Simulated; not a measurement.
# SnI, PBE: a self-consistent calculation at fixed positions

Program: an electronic-structure code (development build), plane waves with its own PAW datasets. The cell is a known structure type with other elements put in, then strained and with its atoms displaced. It was generated, and needn't be a real material.

## Input

Lengths are in Å, energies in eV and positions fractional. Keys for the starting density, mixing and convergence are left out.

```yaml
crystal:
  lattice:
    - [3.751682, 0.048257, -0.063876]
    - [0.048257, 3.830964, -0.011666]
    - [-0.063876, -0.011666, 3.880607]
  atoms:
    - { symbol: Sn, position: [0.998169, 0.986475, 0.980889] }
    - { symbol: I, position: [0.514192, 0.483109, 0.506014] }
kpoints:
  mp_grid: { grid: [5, 5, 5], shift: [0.0, 0.0, 0.5] }
magnetization:
  spin_polarized: false
scf:
  occupations: { method: fermi_dirac }
  lower_state_search: "off"
hamiltonian:
  pseudopotentials: { kind: paw }
  xc: pbe
basis:
  ecutwfc: 420
```

## Result

- Free energy: -13536.9212 eV per cell, -6768.4606 eV per atom (its zero depends on the PAW datasets)
- Energy extrapolated to zero smearing: -13536.9076 eV per cell
- Valence electrons: 31
- k-points at the start of the run: 63
- Spin: not polarised

Electrons near each atom are the smooth valence density's integral over a sphere (radii in Å: Sn 1.40, I 1.40). The spheres may overlap, only waves up to 11 Å⁻¹ are summed, and the values aren't ionic charges.

| Atom | Electrons |
|---|---|
| Sn 1 | 12.06 |
| I 2 | 15.09 |

Long-wave Fourier components of the smooth valence density, as its integral over the cell times exp(-iG·r), in electrons:

| h k l | d, Å | Re | Im |
|---|---|---|---|
| 0 0 1 | 3.879 | -2.45 | 1.62 |
| 0 1 0 | 3.830 | -2.36 | -0.46 |
| 1 0 0 | 3.749 | -2.31 | 1.17 |
| 1 0 -1 | 2.742 | 16.7 | -1.29 |
| 0 1 -1 | 2.733 | 16.6 | 1.07 |
| 0 1 1 | 2.718 | 16.5 | 2.13 |
| 1 1 0 | 2.714 | 16.5 | 0.86 |
| 1 0 1 | 2.652 | 16.1 | -0.20 |
| 1 -1 0 | 2.646 | 16.0 | -2.27 |
| 1 1 -1 | 2.253 | -1.42 | -0.56 |
| 1 -1 -1 | 2.206 | -1.41 | 0.01 |
| 1 1 1 | 2.195 | -1.52 | 1.42 |
| 1 -1 1 | 2.166 | -1.17 | 1.92 |
| 0 0 2 | 1.940 | 11.0 | 0.73 |

This state isn't known to be the ground state.
